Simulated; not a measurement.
# NiCoO2, HSE06: a self-consistent calculation at fixed positions

Program: an electronic-structure code (development build), plane waves with its own PAW datasets. The cell is a known structure type with other elements put in, at an estimated volume. It was generated, and needn't be a real material.

## Input

Lengths are in Å, energies in eV and positions fractional. Keys for the starting density, mixing and convergence are left out.

```yaml
crystal:
  lattice:
    - [0.663985, -2.693105, 0.0]
    - [5.129608, 2.693105, 0.0]
    - [-0.663985, 1.264697, 2.377681]
  atoms:
    - { symbol: Ni, position: [0.0, 0.0, 0.0], spin: 2.0 }
    - { symbol: Co, position: [0.0, 0.5, 0.5], spin: 3.0 }
    - { symbol: O, position: [0.222, 0.333, 0.111], spin: 0.0 }
    - { symbol: O, position: [0.778, 0.667, 0.889], spin: 0.0 }
kpoints:
  mp_grid: { grid: [8, 3, 7], shift: [0, 0, 0] }
magnetization:
  spin_polarized: true
scf:
  occupations: { method: fermi_dirac, width: 0.0725 }
hamiltonian:
  pseudopotentials: { kind: paw }
  xc: hse06
basis:
  ecutwfc: 420
```

## Result

- Free energy: -12095.7110 eV per cell, -3023.9278 eV per atom (its zero depends on the PAW datasets)
- Energy extrapolated to zero smearing: -12095.7088 eV per cell
- Valence electrons: 47
- k-points at the start of the run: 85
- Spin: collinear
- Total spin moment of the cell: about 1.0 μB

Electrons near each atom are the smooth valence density's integral over a sphere (radii in Å: Ni 1.38, Co 1.39, O 0.95). The spheres may overlap, only waves up to 11 Å⁻¹ are summed, and the values aren't ionic charges. The spin moments are the program's own, from other spheres that don't overlap.

| Atom | Electrons | Spin moment, μB |
|---|---|---|
| Ni 1 | 17.90 | 1.14 |
| Co 2 | 18.65 | -0.01 |
| O 3 | 5.87 | -0.01 |
| O 4 | 5.87 | -0.01 |

Long-wave Fourier components of the smooth valence density, as its integral over the cell times exp(-iG·r), in electrons:

| h k l | d, Å | Re | Im |
|---|---|---|---|
| 0 1 0 | 5.568 | -4.43 | 0.00 |
| 0 2 0 | 2.784 | 20.8 | 0.00 |
| 0 0 1 | 2.378 | 6.67 | 0.00 |
| 1 0 -1 | 2.378 | 6.67 | 0.00 |
| 1 -1 0 | 2.378 | 6.66 | 0.00 |
| 1 -1 -1 | 2.308 | 23.6 | 0.00 |
| 0 1 -1 | 2.308 | 23.6 | 0.00 |
| 1 0 0 | 2.308 | 23.6 | 0.00 |
| 0 1 1 | 2.082 | 14.7 | 0.00 |
| 1 1 -1 | 2.082 | 14.7 | 0.00 |
| 1 -2 0 | 2.082 | 14.7 | 0.00 |
| 0 2 -1 | 1.950 | -4.53 | 0.00 |
| 1 1 0 | 1.950 | -4.55 | 0.00 |
| 1 -2 -1 | 1.950 | -4.54 | 0.00 |

This state isn't known to be the ground state. A hybrid can settle in a wrong state on a partly filled d or f shell, so these values are doubtful.
